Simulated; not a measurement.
# K2Sb2Mn2, a composed functional: a self-consistent calculation at fixed positions

Program: an electronic-structure code (development build), plane waves with its own PAW datasets. The cell is strained, with displaced atoms. It was generated, and needn't be a real material.

## Input

Lengths are in Å, energies in eV and positions fractional. Keys for the starting density, mixing and convergence are left out.

```yaml
crystal:
  lattice:
    - [4.537448, -0.010135, -0.013769]
    - [-0.010135, 4.547607, -0.009451]
    - [-0.024156, -0.01658, 7.8974]
  atoms:
    - { symbol: K, position: [0.002065, 0.484959, 0.650768] }
    - { symbol: K, position: [0.523984, 0.989444, 0.357271] }
    - { symbol: Sb, position: [0.014896, 0.478943, 0.200092] }
    - { symbol: Sb, position: [0.498023, 0.002066, 0.802312] }
    - { symbol: Mn, position: [0.013789, 0.997779, 0.011803], spin: 4.5 }
    - { symbol: Mn, position: [0.523972, 0.479203, 0.983416], spin: 4.5 }
kpoints:
  mp_grid: { grid: [4, 4, 3], shift: [0, 0, 0] }
magnetization:
  spin_polarized: true
scf:
  occupations: { method: fermi_dirac, width: 0.0595 }
hamiltonian:
  pseudopotentials: { kind: paw }
  xc: { exchange: pbe, correlation: pbe, exx: { coeff: 0.201 } }
basis:
  ecutwfc: 420
```

## Result

- Free energy: -23851.1532 eV per cell, -3975.1922 eV per atom (its zero depends on the PAW datasets)
- Energy extrapolated to zero smearing: -23851.1532 eV per cell
- Valence electrons: 78
- k-points at the start of the run: 26
- Spin: collinear
- Total spin moment of the cell: about 0.0 μB

Electrons near each atom are the smooth valence density's integral over a sphere (radii in Å: K 1.40, Sb 1.40, Mn 1.40). The spheres may overlap, only waves up to 11 Å⁻¹ are summed, and the values aren't ionic charges. The spin moments are the program's own, from other spheres that don't overlap.

| Atom | Electrons | Spin moment, μB |
|---|---|---|
| K 1 | 7.88 | 0.00 |
| K 2 | 7.87 | 0.00 |
| Sb 3 | 13.32 | 0.00 |
| Sb 4 | 13.35 | 0.00 |
| Mn 5 | 14.02 | -4.24 |
| Mn 6 | 14.03 | 4.22 |

Long-wave Fourier components of the smooth valence density, as its integral over the cell times exp(-iG·r), in electrons:

| h k l | d, Å | Re | Im |
|---|---|---|---|
| 0 0 1 | 7.897 | 27.0 | 0.59 |
| 0 1 0 | 4.548 | 0.23 | -3.35 |
| 1 0 0 | 4.537 | 0.12 | 0.46 |
| 0 0 2 | 3.949 | 2.32 | 1.13 |
| 0 1 -1 | 3.948 | 0.33 | -10.5 |
| 1 0 -1 | 3.945 | 0.47 | 12.8 |
| 0 1 1 | 3.934 | -0.21 | 6.91 |
| 1 0 1 | 3.924 | -0.15 | -13.1 |
| 1 -1 0 | 3.219 | -8.30 | -0.45 |
| 1 1 0 | 3.205 | -8.14 | -1.34 |
| 0 1 -2 | 2.988 | 1.86 | -16.6 |
| 1 0 -2 | 2.988 | 1.22 | 25.0 |
| 1 -1 -1 | 2.982 | 17.8 | -4.20 |
| 1 -1 1 | 2.980 | 23.3 | -4.45 |

This state isn't known to be the ground state.
